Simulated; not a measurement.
# Si4Nd2Ru2, PBE: a self-consistent calculation at fixed positions

Program: an electronic-structure code (development build), plane waves with its own PAW datasets. The cell is strained, with displaced atoms. It was generated, and needn't be a real material.

## Input

Lengths are in Å, energies in eV and positions fractional. Keys for the starting density, mixing and convergence are left out.

```yaml
crystal:
  lattice:
    - [4.539928, -0.123581, -0.007885]
    - [-0.112034, 4.056286, 0.044404]
    - [-1.790688, 0.136778, 8.054457]
  atoms:
    - { symbol: Si, position: [0.078266, 0.263528, 0.093491] }
    - { symbol: Si, position: [0.942946, 0.715511, 0.909349] }
    - { symbol: Si, position: [0.647774, 0.262982, 0.466688] }
    - { symbol: Si, position: [0.300328, 0.764418, 0.518401] }
    - { symbol: Nd, position: [0.42371, 0.260597, 0.803331] }
    - { symbol: Nd, position: [0.562919, 0.754345, 0.198821] }
    - { symbol: Ru, position: [0.129338, 0.261708, 0.383466] }
    - { symbol: Ru, position: [0.871695, 0.770626, 0.602507] }
kpoints:
  mp_grid: { grid: [4, 5, 3], shift: [0.0, 0.5, 0.5] }
magnetization:
  spin_polarized: false
scf:
  occupations: { method: fermi_dirac }
  lower_state_search: "off"
hamiltonian:
  pseudopotentials: { kind: paw }
  xc: pbe
basis:
  ecutwfc: 420
```

## Result

- Free energy: -28965.3325 eV per cell, -3620.6666 eV per atom (its zero depends on the PAW datasets)
- Energy extrapolated to zero smearing: -28964.7505 eV per cell
- Valence electrons: 76
- k-points at the start of the run: 31
- Spin: not polarised

Electrons near each atom are the smooth valence density's integral over a sphere (radii in Å: Si 1.40, Nd 1.40, Ru 1.40). The spheres may overlap, only waves up to 11 Å⁻¹ are summed, and the values aren't ionic charges.

| Atom | Electrons |
|---|---|
| Si 1 | 3.53 |
| Si 2 | 3.42 |
| Si 3 | 3.95 |
| Si 4 | 4.09 |
| Nd 5 | 11.54 |
| Nd 6 | 11.57 |
| Ru 7 | 15.59 |
| Ru 8 | 15.47 |

Long-wave Fourier components of the smooth valence density, as its integral over the cell times exp(-iG·r), in electrons:

| h k l | d, Å | Re | Im |
|---|---|---|---|
| 0 0 1 | 8.050 | -15.9 | -1.43 |
| 1 0 0 | 4.426 | 2.17 | -1.42 |
| 1 0 -1 | 4.293 | -9.03 | -0.66 |
| 0 1 0 | 4.051 | -0.32 | -0.08 |
| 0 0 2 | 4.025 | -4.10 | 0.93 |
| 0 1 1 | 3.651 | -2.53 | -0.08 |
| 0 1 -1 | 3.587 | 0.27 | -1.35 |
| 1 0 1 | 3.565 | -16.8 | -0.54 |
| 1 0 -2 | 3.365 | -3.68 | 1.39 |
| 1 -1 0 | 3.064 | 19.1 | 1.35 |
| 1 -1 -1 | 3.037 | -27.5 | -1.39 |
| 1 1 0 | 2.918 | -17.6 | 1.57 |
| 0 1 2 | 2.887 | 24.9 | -0.80 |
| 1 1 -1 | 2.863 | 25.3 | -2.83 |

This state isn't known to be the ground state.
